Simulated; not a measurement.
# Mn4C4O12, PBE +U: a self-consistent calculation at fixed positions

Program: an electronic-structure code (development build), plane waves with its own PAW datasets. The cell matches entry 9000097 of the Crystallography Open Database, at 1.015 times its volume per atom.

## Input

Lengths are in Å, energies in eV and positions fractional. Keys for the starting density, mixing and convergence are left out.

```yaml
crystal:
  lattice:
    - [2.40066829, 1.3860265, 5.24782037]
    - [-2.40066829, 1.3860265, 5.24782037]
    - [0.0, -5.54410598, 10.49564074]
  atoms:
    - { symbol: Mn, position: [0.0, 0.0, 0.0] }
    - { symbol: Mn, position: [0.0, 0.0, 0.5] }
    - { symbol: Mn, position: [0.5, 0.5, 0.25] }
    - { symbol: Mn, position: [0.5, 0.5, 0.75] }
    - { symbol: C, position: [0.25, 0.25, 0.125] }
    - { symbol: C, position: [0.25, 0.25, 0.625] }
    - { symbol: C, position: [0.75, 0.75, 0.375] }
    - { symbol: C, position: [0.75, 0.75, 0.875] }
    - { symbol: O, position: [0.5192, 0.9808, 0.125] }
    - { symbol: O, position: [0.5192, 0.9808, 0.625] }
    - { symbol: O, position: [0.25, 0.5192, 0.4904] }
    - { symbol: O, position: [0.25, 0.5192, 0.9904] }
    - { symbol: O, position: [0.9808, 0.25, 0.2596] }
    - { symbol: O, position: [0.9808, 0.25, 0.7596] }
    - { symbol: O, position: [0.4808, 0.0192, 0.375] }
    - { symbol: O, position: [0.4808, 0.0192, 0.875] }
    - { symbol: O, position: [0.75, 0.4808, 0.0096] }
    - { symbol: O, position: [0.75, 0.4808, 0.5096] }
    - { symbol: O, position: [0.0192, 0.75, 0.2404] }
    - { symbol: O, position: [0.0192, 0.75, 0.7404] }
kpoints:
  mp_grid: { grid: [5, 5, 3], shift: [0.5, 0.5, 0.5] }
magnetization:
  spin_polarized: true
scf:
  occupations: { method: methfessel_paxton, width: 0.1492 }
hamiltonian:
  pseudopotentials: { kind: paw }
  xc: pbe
  hubbard:
    projectors: all-electron-ortho-atomic
    sites: [{ species: Mn, l: d, u_eff: 1.4 }]
basis:
  ecutwfc: 420
```

## Result

- Free energy: -23406.3032 eV per cell, -1170.3152 eV per atom (its zero depends on the PAW datasets)
- Energy extrapolated to zero smearing: -23406.3032 eV per cell
- Valence electrons: 148
- k-points at the start of the run: 38 (the crystal's symmetry wasn't imposed)
- Spin: collinear
- Total spin moment of the cell: about 0.0 μB

Electrons near each atom are the smooth valence density's integral over a sphere (radii in Å: Mn 1.40, C 1.06, O 0.95). The spheres may overlap, only waves up to 11 Å⁻¹ are summed, and the values aren't ionic charges. The spin moments are the program's own, from other spheres that don't overlap.

| Atom | Electrons | Spin moment, μB |
|---|---|---|
| Mn 1 | 13.99 | 4.24 |
| Mn 2 | 13.99 | 4.24 |
| Mn 3 | 13.99 | -4.24 |
| Mn 4 | 13.99 | -4.24 |
| C 5 | 5.89 | 0.00 |
| C 6 | 5.89 | 0.00 |
| C 7 | 5.89 | 0.00 |
| C 8 | 5.89 | 0.00 |
| O 9 | 5.97 | 0.00 |
| O 10 | 5.97 | 0.00 |
| O 11 | 5.97 | 0.00 |
| O 12 | 5.97 | 0.00 |
| O 13 | 5.97 | 0.00 |
| O 14 | 5.97 | 0.00 |
| O 15 | 5.97 | 0.00 |
| O 16 | 5.97 | 0.00 |
| O 17 | 5.97 | 0.00 |
| O 18 | 5.97 | 0.00 |
| O 19 | 5.97 | 0.00 |
| O 20 | 5.97 | 0.00 |

Long-wave Fourier components of the smooth valence density, as its integral over the cell times exp(-iG·r), in electrons:

| h k l | d, Å | Re | Im |
|---|---|---|---|
| 1 1 0 | 3.677 | 20.9 | 0.00 |
| 1 0 2 | 3.677 | 20.9 | 0.00 |
| 0 1 2 | 3.677 | 20.9 | 0.00 |
| 1 1 4 | 2.858 | 60.7 | 0.00 |
| 1 2 2 | 2.858 | 60.7 | 0.00 |
| 2 1 2 | 2.858 | 60.7 | 0.00 |
| 2 2 4 | 2.624 | -17.8 | 0.00 |
| 0 1 -2 | 2.401 | 23.3 | 0.00 |
| 1 0 -2 | 2.401 | 23.3 | 0.00 |
| 1 -1 0 | 2.401 | 23.3 | 0.00 |
| 1 2 0 | 2.183 | -30.2 | 0.00 |
| 2 1 0 | 2.183 | 30.2 | 0.00 |
| 1 0 4 | 2.183 | 30.2 | 0.00 |
| 0 1 4 | 2.183 | -30.2 | 0.00 |

This state isn't known to be the ground state.
